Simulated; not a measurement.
# CaTl3, PBE: a self-consistent calculation at fixed positions

Program: an electronic-structure code (development build), plane waves with its own PAW datasets. The cell matches entry 5910146 of the Crystallography Open Database, at 0.971 times its volume per atom.

## Input

Lengths are in Å, energies in eV and positions fractional. Keys for the starting density, mixing and convergence are left out.

```yaml
crystal:
  lattice:
    - [4.746356, 0.0, 0.0]
    - [0.0, 4.746356, 0.0]
    - [0.0, 0.0, 4.746356]
  atoms:
    - { symbol: Ca, position: [0.0, 0.0, 0.0] }
    - { symbol: Tl, position: [0.0, 0.5, 0.5] }
    - { symbol: Tl, position: [0.5, 0.0, 0.5] }
    - { symbol: Tl, position: [0.5, 0.5, 0.0] }
kpoints:
  mp_grid: { grid: [4, 4, 4], shift: [0.0, 0.0, 0.0] }
magnetization:
  spin_polarized: false
scf:
  occupations: { method: fermi_dirac, width: 0.0684 }
  lower_state_search: "off"
hamiltonian:
  pseudopotentials: { kind: paw }
  xc: pbe
basis:
  ecutwfc: 420
```

## Result

- Free energy: -36150.2436 eV per cell, -9037.5609 eV per atom (its zero depends on the PAW datasets)
- Energy extrapolated to zero smearing: -36150.2226 eV per cell
- Valence electrons: 49
- k-points at the start of the run: 10
- Spin: not polarised

Electrons near each atom are the smooth valence density's integral over a sphere (radii in Å: Ca 1.40, Tl 1.40). The spheres may overlap, only waves up to 11 Å⁻¹ are summed, and the values aren't ionic charges.

| Atom | Electrons |
|---|---|
| Ca 1 | 8.44 |
| Tl 2 | 11.32 |
| Tl 3 | 11.32 |
| Tl 4 | 11.32 |

Long-wave Fourier components of the smooth valence density, as its integral over the cell times exp(-iG·r), in electrons:

| h k l | d, Å | Re | Im |
|---|---|---|---|
| 0 0 1 | 4.746 | -2.33 | 0.00 |
| 0 1 0 | 4.746 | -2.33 | 0.00 |
| 1 0 0 | 4.746 | -2.33 | 0.00 |
| 0 1 1 | 3.356 | -1.69 | 0.00 |
| 0 1 -1 | 3.356 | -1.69 | 0.00 |
| 1 0 1 | 3.356 | -1.69 | 0.00 |
| 1 0 -1 | 3.356 | -1.69 | 0.00 |
| 1 1 0 | 3.356 | -1.69 | 0.00 |
| 1 -1 0 | 3.356 | -1.69 | 0.00 |
| 1 1 1 | 2.740 | 23.7 | 0.00 |
| 1 1 -1 | 2.740 | 23.7 | 0.00 |
| 1 -1 1 | 2.740 | 23.7 | 0.00 |
| 1 -1 -1 | 2.740 | 23.7 | 0.00 |
| 0 0 2 | 2.373 | 19.7 | 0.00 |

This state isn't known to be the ground state.
